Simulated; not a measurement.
# O8Cr2Cu2, a composed functional: a self-consistent calculation at fixed positions

Program: an electronic-structure code (development build), plane waves with its own PAW datasets. The cell is a slab in vacuum. It was generated, and needn't be a real material.

## Input

Lengths are in Å, energies in eV and positions fractional. Keys for the starting density, mixing and convergence are left out.

```yaml
crystal:
  lattice:
    - [4.47452, 0.0, 0.0]
    - [0.008714, -5.42542, 0.0]
    - [0.0, 0.0, 21.67651712]
  atoms:
    - { symbol: O, position: [0.228618, 0.455062, 0.55222345] }
    - { symbol: O, position: [0.794575, 0.092365, 0.50126499] }
    - { symbol: Cr, position: [0.505636, 0.655122, 0.57984605] }
    - { symbol: Cr, position: [0.51231, 0.910189, 0.46479855] }
    - { symbol: O, position: [0.727339, 0.36127, 0.60787058] }
    - { symbol: O, position: [0.317554, 0.947892, 0.54109174] }
    - { symbol: O, position: [0.304366, 0.197127, 0.43880594] }
    - { symbol: O, position: [0.718672, 0.617724, 0.50721717] }
    - { symbol: O, position: [0.758195, 0.419193, 0.39212942] }
    - { symbol: O, position: [0.266097, 0.683829, 0.43137158] }
    - { symbol: Cu, position: [0.996363, 0.404285, 0.46641772] }
    - { symbol: Cu, position: [0.023647, 0.166898, 0.57498794] }
kpoints:
  mp_grid: { grid: [4, 4, 1], shift: [0.0, 0.0, 0.0] }
magnetization:
  spin_polarized: false
scf:
  occupations: { method: fermi_dirac }
  lower_state_search: "off"
hamiltonian:
  pseudopotentials: { kind: paw }
  xc:
    exchange: { pbe: { weight: 1.0, kappa: 0.572, mu: 0.2677 } }
    correlation: lyp
efield:
  axis: 3
  dipole_correction: true
  amplitude: 0.259
basis:
  ecutwfc: 420
```

## Result

- Free energy: -24604.3666 eV per cell, -2050.3639 eV per atom (its zero depends on the PAW datasets)
- Energy extrapolated to zero smearing: -24604.1454 eV per cell
- Valence electrons: 114
- k-points at the start of the run: 10
- Spin: not polarised

Electrons near each atom are the smooth valence density's integral over a sphere (radii in Å: O 0.95, Cr 1.40, Cu 1.40). The spheres may overlap, only waves up to 11 Å⁻¹ are summed, and the values aren't ionic charges.

| Atom | Electrons |
|---|---|
| O 1 | 5.64 |
| O 2 | 5.64 |
| Cr 3 | 14.13 |
| Cr 4 | 14.54 |
| O 5 | 5.52 |
| O 6 | 5.65 |
| O 7 | 5.48 |
| O 8 | 5.62 |
| O 9 | 5.24 |
| O 10 | 5.48 |
| Cu 11 | 19.17 |
| Cu 12 | 19.30 |

Long-wave Fourier components of the smooth valence density, as its integral over the cell times exp(-iG·r), in electrons:

| h k l | d, Å | Re | Im |
|---|---|---|---|
| 0 0 1 | 21.677 | -105 | 7.12 |
| 0 0 2 | 10.838 | 79.0 | -11.4 |
| 0 0 3 | 7.226 | -45.4 | 11.0 |
| 0 1 0 | 5.425 | -10.6 | -14.7 |
| 0 0 4 | 5.419 | 13.2 | -5.65 |
| 0 1 1 | 5.263 | 11.1 | 14.6 |
| 0 1 -1 | 5.263 | 6.02 | 10.8 |
| 0 1 2 | 4.851 | -7.44 | -10.8 |
| 0 1 -2 | 4.851 | 0.78 | -3.90 |
| 1 0 0 | 4.474 | 6.59 | -0.33 |
| 1 0 1 | 4.382 | -6.76 | 2.11 |
| 1 0 -1 | 4.382 | -6.07 | 0.31 |
| 0 1 3 | 4.338 | 1.65 | 5.32 |
| 0 1 -3 | 4.338 | -6.59 | -3.48 |

This state isn't known to be the ground state.
